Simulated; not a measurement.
# Ru3B2Ce, a composed functional: a self-consistent calculation at fixed positions

Program: an electronic-structure code (development build), plane waves with its own PAW datasets. The cell is strained, with displaced atoms. It was generated, and needn't be a real material.

## Input

Lengths are in Å, energies in eV and positions fractional. Keys for the starting density, mixing and convergence are left out.

```yaml
crystal:
  lattice:
    - [5.77965318, 0.02537936, -0.11663301]
    - [-2.86784743, 4.82840434, 0.10718983]
    - [-0.06311731, 0.03053996, 2.90813657]
  atoms:
    - { symbol: Ru, position: [0.50684626, 0.00218186, 0.49982079] }
    - { symbol: Ru, position: [0.50108766, 0.50494212, 0.4988215] }
    - { symbol: Ru, position: [0.99860199, 0.50101188, 0.50460363] }
    - { symbol: B, position: [0.33447736, 0.66802637, 0.99768713] }
    - { symbol: B, position: [0.66454054, 0.33416468, 0.99911658] }
    - { symbol: Ce, position: [0.99985786, 0.00273515, 0.99668504] }
kpoints:
  mp_grid: { grid: [2, 2, 4], shift: [0, 0, 0] }
magnetization:
  spin_polarized: false
scf:
  occupations: { method: methfessel_paxton, width: 0.0862 }
hamiltonian:
  pseudopotentials: { kind: paw }
  xc: { exchange: pbe, correlation: pbe, exx: { coeff: 0.201 } }
basis:
  ecutwfc: 420
```

## Result

The hybrid ran on the mesh above. Its free energy and density were then corrected to a 4×4×6 mesh, by adding the change that a PBE run showed between the two meshes.

- Free energy: -24530.9138 eV per cell, -4088.4856 eV per atom (its zero depends on the PAW datasets)
- Valence electrons: 66
- k-points at the start of the run: 12
- Spin: not polarised

Electrons near each atom are the smooth valence density's integral over a sphere (radii in Å: Ru 1.40, B 1.15, Ce 1.40). The spheres may overlap, only waves up to 11 Å⁻¹ are summed, and the values aren't ionic charges.

| Atom | Electrons |
|---|---|
| Ru 1 | 15.52 |
| Ru 2 | 15.49 |
| Ru 3 | 15.45 |
| B 4 | 3.15 |
| B 5 | 3.14 |
| Ce 6 | 9.39 |

Long-wave Fourier components of the smooth valence density, as its integral over the cell times exp(-iG·r), in electrons:

| h k l | d, Å | Re | Im |
|---|---|---|---|
| 1 0 0 | 4.981 | -7.31 | 0.78 |
| 1 -1 0 | 4.939 | -7.24 | 0.64 |
| 0 1 0 | 4.840 | -7.26 | 0.19 |
| 0 0 1 | 2.906 | -21.2 | 0.31 |
| 2 -1 0 | 2.888 | -2.82 | -0.94 |
| 1 1 0 | 2.829 | -2.83 | 0.08 |
| 1 -2 0 | 2.805 | -2.84 | 0.01 |
| 1 -1 -1 | 2.557 | 10.3 | -0.03 |
| 1 0 -1 | 2.538 | 10.2 | -0.84 |
| 0 1 1 | 2.515 | 10.0 | -0.36 |
| 2 0 0 | 2.490 | 25.6 | -0.64 |
| 1 0 1 | 2.482 | 9.84 | -0.12 |
| 2 -2 0 | 2.470 | 25.3 | 0.25 |
| 0 1 -1 | 2.469 | 9.75 | -0.10 |

This state isn't known to be the ground state.
